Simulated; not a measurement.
# S2Si2Zr2, a composed functional: a self-consistent calculation at fixed positions

Program: an electronic-structure code (development build), plane waves with its own PAW datasets. The cell is strained, with displaced atoms. It was generated, and needn't be a real material.

## Input

Lengths are in Å, energies in eV and positions fractional. Keys for the starting density, mixing and convergence are left out.

```yaml
crystal:
  lattice:
    - [3.642373, 0.020489, -0.005388]
    - [0.020489, 3.560337, 0.022633]
    - [-0.012245, 0.051442, 7.951596]
  atoms:
    - { symbol: S, position: [0.981893, 0.531137, 0.604823] }
    - { symbol: S, position: [0.515135, 0.002532, 0.369753] }
    - { symbol: Si, position: [0.052611, 0.937571, 0.981331] }
    - { symbol: Si, position: [0.515632, 0.530193, 0.981156] }
    - { symbol: Zr, position: [0.959199, 0.51554, 0.295565] }
    - { symbol: Zr, position: [0.548671, 0.988542, 0.734317] }
kpoints:
  mp_grid: { grid: [3, 3, 1], shift: [0, 0, 0] }
magnetization:
  spin_polarized: false
scf:
  occupations: { method: gaussian, width: 0.0588 }
hamiltonian:
  pseudopotentials: { kind: paw }
  xc:
    exchange: hjs_pbesol
    correlation: pbesol
    exx: { coeff: 0.268, omega: 0.211 }
basis:
  ecutwfc: 420
```

## Result

The hybrid ran on the mesh above. Its free energy and density were then corrected to a 5×5×3 mesh, by adding the change that a PBEsol run showed between the two meshes.

- Free energy: -11336.5036 eV per cell, -1889.4173 eV per atom (its zero depends on the PAW datasets)
- Valence electrons: 44
- k-points at the start of the run: 5
- Spin: not polarised

Electrons near each atom are the smooth valence density's integral over a sphere (radii in Å: S 1.32, Si 1.40, Zr 1.40). The spheres may overlap, only waves up to 11 Å⁻¹ are summed, and the values aren't ionic charges.

| Atom | Electrons |
|---|---|
| S 1 | 5.56 |
| S 2 | 5.58 |
| Si 3 | 3.66 |
| Si 4 | 3.70 |
| Zr 5 | 10.08 |
| Zr 6 | 10.15 |

Long-wave Fourier components of the smooth valence density, as its integral over the cell times exp(-iG·r), in electrons:

| h k l | d, Å | Re | Im |
|---|---|---|---|
| 0 0 1 | 7.951 | -5.20 | 0.56 |
| 0 0 2 | 3.975 | -9.55 | 3.74 |
| 1 0 0 | 3.642 | -0.05 | 4.39 |
| 0 1 0 | 3.560 | 0.03 | 2.80 |
| 1 0 -1 | 3.315 | -1.29 | 6.69 |
| 1 0 1 | 3.307 | -1.93 | -9.63 |
| 0 1 1 | 3.265 | 1.04 | 8.66 |
| 0 1 -1 | 3.234 | 1.75 | -8.27 |
| 1 0 -2 | 2.690 | 1.62 | -2.12 |
| 1 0 2 | 2.681 | 0.95 | -3.40 |
| 0 1 2 | 2.669 | -1.34 | 0.21 |
| 0 0 3 | 2.650 | 8.66 | -0.39 |
| 0 1 -2 | 2.635 | -1.56 | -0.62 |
| 1 1 0 | 2.561 | -11.9 | 0.57 |

This state isn't known to be the ground state.
